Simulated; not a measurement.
# Sb4As2Se4, a composed functional: a self-consistent calculation at fixed positions

Program: an electronic-structure code (development build), plane waves with its own PAW datasets. The cell is a known structure type with other elements put in, at an estimated volume. It was generated, and needn't be a real material.

## Input

Lengths are in Å, energies in eV and positions fractional. Keys for the starting density, mixing and convergence are left out.

```yaml
crystal:
  lattice:
    - [0.0, 4.103011, 0.0]
    - [5.570519, -2.051506, 0.0]
    - [-0.048875, 2.051506, -11.707563]
  atoms:
    - { symbol: Sb, position: [0.9548, 0.7341, 0.8245] }
    - { symbol: Sb, position: [0.0452, 0.2659, 0.1755] }
    - { symbol: Sb, position: [0.8119, 0.2259, 0.6021] }
    - { symbol: Sb, position: [0.1881, 0.7741, 0.3979] }
    - { symbol: As, position: [0.3942, 0.7728, 0.9844] }
    - { symbol: As, position: [0.6058, 0.2272, 0.0156] }
    - { symbol: Se, position: [0.2114, 0.1852, 0.7624] }
    - { symbol: Se, position: [0.7886, 0.8148, 0.2376] }
    - { symbol: Se, position: [0.5937, 0.779, 0.5916] }
    - { symbol: Se, position: [0.4063, 0.221, 0.4084] }
kpoints:
  mp_grid: { grid: [5, 3, 2], shift: [0.0, 0.5, 0.5] }
magnetization:
  spin_polarized: false
scf:
  occupations: { method: methfessel_paxton, width: 0.2528 }
  lower_state_search: "off"
hamiltonian:
  pseudopotentials: { kind: paw }
  xc:
    exchange: { pbe: { weight: 1.0, kappa: 0.502, mu: 0.1336 } }
    correlation: lda
basis:
  ecutwfc: 420
```

## Result

- Free energy: -57377.4237 eV per cell, -5737.7424 eV per atom (its zero depends on the PAW datasets)
- Energy extrapolated to zero smearing: -57377.4253 eV per cell
- Valence electrons: 154
- k-points at the start of the run: 15
- Spin: not polarised

Electrons near each atom are the smooth valence density's integral over a sphere (radii in Å: Sb 1.40, As 1.40, Se 1.40). The spheres may overlap, only waves up to 11 Å⁻¹ are summed, and the values aren't ionic charges.

| Atom | Electrons |
|---|---|
| Sb 1 | 13.02 |
| Sb 2 | 13.02 |
| Sb 3 | 13.00 |
| Sb 4 | 13.00 |
| As 5 | 13.90 |
| As 6 | 13.90 |
| Se 7 | 15.03 |
| Se 8 | 15.03 |
| Se 9 | 15.06 |
| Se 10 | 15.06 |

Long-wave Fourier components of the smooth valence density, as its integral over the cell times exp(-iG·r), in electrons:

| h k l | d, Å | Re | Im |
|---|---|---|---|
| 0 0 1 | 11.708 | -4.75 | 0.00 |
| 0 0 2 | 5.854 | 1.66 | 0.00 |
| 0 1 0 | 5.571 | 21.2 | 0.00 |
| 0 1 -1 | 5.038 | -4.45 | 0.00 |
| 0 1 1 | 5.022 | -2.97 | 0.00 |
| 0 1 -2 | 4.044 | 13.2 | 0.00 |
| 0 1 2 | 4.027 | -18.2 | 0.00 |
| 0 0 3 | 3.902 | 6.66 | 0.00 |
| 1 0 0 | 3.800 | -4.70 | 0.00 |
| 1 -1 1 | 3.800 | -4.70 | 0.00 |
| 1 0 1 | 3.798 | 3.60 | 0.00 |
| 1 -1 0 | 3.798 | 3.60 | 0.00 |
| 1 0 -1 | 3.455 | 1.05 | 0.00 |
| 1 -1 2 | 3.455 | 1.04 | 0.00 |

This state isn't known to be the ground state.
